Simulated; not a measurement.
# Ca3SBi2, PBE: a self-consistent calculation at fixed positions

Program: an electronic-structure code (development build), plane waves with its own PAW datasets. The cell is a known structure type with other elements put in, then strained and with its atoms displaced. It was generated, and needn't be a real material.

## Input

Lengths are in Å, energies in eV and positions fractional. Keys for the starting density, mixing and convergence are left out.

```yaml
crystal:
  lattice:
    - [2.480004, 4.208779, 0.03791]
    - [-2.402276, 4.163903, 0.142231]
    - [-0.165535, 0.165034, 7.862354]
  atoms:
    - { symbol: Ca, position: [0.335292, 0.317061, 0.647927] }
    - { symbol: Ca, position: [0.676308, 0.672083, 0.355678] }
    - { symbol: Ca, position: [0.973474, 0.010713, 0.49738] }
    - { symbol: S, position: [0.990066, 0.01535, 0.993611] }
    - { symbol: Bi, position: [0.327916, 0.340872, 0.252584] }
    - { symbol: Bi, position: [0.660646, 0.669138, 0.757879] }
kpoints:
  mp_grid: { grid: [4, 4, 3], shift: [0.0, 0.5, 0.5] }
magnetization:
  spin_polarized: false
scf:
  occupations: { method: fermi_dirac, width: 0.0212 }
  lower_state_search: "off"
hamiltonian:
  pseudopotentials: { kind: paw }
  xc: pbe
basis:
  ecutwfc: 420
```

## Result

- Free energy: -31144.7191 eV per cell, -5190.7865 eV per atom (its zero depends on the PAW datasets)
- Energy extrapolated to zero smearing: -31144.7118 eV per cell
- Valence electrons: 66
- k-points at the start of the run: 24
- Spin: not polarised

Electrons near each atom are the smooth valence density's integral over a sphere (radii in Å: Ca 1.40, S 1.32, Bi 1.40). The spheres may overlap, only waves up to 11 Å⁻¹ are summed, and the values aren't ionic charges.

| Atom | Electrons |
|---|---|
| Ca 1 | 8.72 |
| Ca 2 | 8.73 |
| Ca 3 | 8.63 |
| S 4 | 4.97 |
| Bi 5 | 13.03 |
| Bi 6 | 13.00 |

Long-wave Fourier components of the smooth valence density, as its integral over the cell times exp(-iG·r), in electrons:

| h k l | d, Å | Re | Im |
|---|---|---|---|
| 0 0 1 | 7.851 | -13.9 | 0.17 |
| 1 0 0 | 4.251 | -6.50 | 1.29 |
| 1 1 0 | 4.183 | -7.43 | 0.55 |
| 0 1 0 | 4.178 | -6.05 | -0.74 |
| 0 0 2 | 3.926 | -13.0 | 1.94 |
| 0 1 1 | 3.781 | -6.90 | 1.53 |
| 1 0 -1 | 3.763 | 8.57 | 0.38 |
| 1 1 1 | 3.760 | 10.2 | -1.16 |
| 1 0 1 | 3.714 | -6.84 | -1.51 |
| 1 1 -1 | 3.627 | -6.78 | -1.31 |
| 0 1 -1 | 3.602 | 7.56 | -0.19 |
| 0 1 2 | 2.948 | 7.16 | -1.04 |
| 1 1 2 | 2.926 | 26.0 | 0.09 |
| 1 0 -2 | 2.907 | 26.4 | 1.37 |

This state isn't known to be the ground state.
